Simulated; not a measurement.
# KCl, PBE: a self-consistent calculation at fixed positions

Program: an electronic-structure code (development build), plane waves with its own PAW datasets. The cell is a known structure type with other elements put in, at an estimated volume. It was generated, and needn't be a real material.

## Input

Lengths are in Å, energies in eV and positions fractional. Keys for the starting density, mixing and convergence are left out.

```yaml
crystal:
  lattice:
    - [0.0, 3.265007, 3.265007]
    - [3.265007, 0.0, 3.265007]
    - [3.265007, 3.265007, 0.0]
  atoms:
    - { symbol: K, position: [0.0, 0.0, 0.0] }
    - { symbol: Cl, position: [0.5, 0.5, 0.5] }
kpoints:
  mp_grid: { grid: [5, 5, 5], shift: [0.0, 0.0, 0.0] }
magnetization:
  spin_polarized: false
scf:
  occupations: { method: fermi_dirac }
  lower_state_search: "off"
hamiltonian:
  pseudopotentials: { kind: paw }
  xc: pbe
basis:
  ecutwfc: 420
```

## Result

- Free energy: -2621.2114 eV per cell, -1310.6057 eV per atom (its zero depends on the PAW datasets)
- Energy extrapolated to zero smearing: -2621.2114 eV per cell
- Valence electrons: 16
- k-points at the start of the run: 10
- Spin: not polarised

Electrons near each atom are the smooth valence density's integral over a sphere (radii in Å: K 1.40, Cl 1.28). The spheres may overlap, only waves up to 11 Å⁻¹ are summed, and the values aren't ionic charges.

| Atom | Electrons |
|---|---|
| K 1 | 7.81 |
| Cl 2 | 6.21 |

Long-wave Fourier components of the smooth valence density, as its integral over the cell times exp(-iG·r), in electrons:

| h k l | d, Å | Re | Im |
|---|---|---|---|
| 0 0 1 | 3.770 | 1.34 | 0.00 |
| 0 1 0 | 3.770 | 1.34 | 0.00 |
| 1 0 0 | 3.770 | 1.34 | 0.00 |
| 1 1 1 | 3.770 | 1.34 | 0.00 |
| 0 1 1 | 3.265 | 9.44 | 0.00 |
| 1 0 1 | 3.265 | 9.44 | 0.00 |
| 1 1 0 | 3.265 | 9.44 | 0.00 |
| 0 1 -1 | 2.309 | 5.85 | 0.00 |
| 1 0 -1 | 2.309 | 5.85 | 0.00 |
| 1 1 2 | 2.309 | 5.85 | 0.00 |
| 1 2 1 | 2.309 | 5.85 | 0.00 |
| 1 -1 0 | 2.309 | 5.85 | 0.00 |
| 2 1 1 | 2.309 | 5.85 | 0.00 |
| 0 1 2 | 1.969 | 1.60 | 0.00 |

This state isn't known to be the ground state.
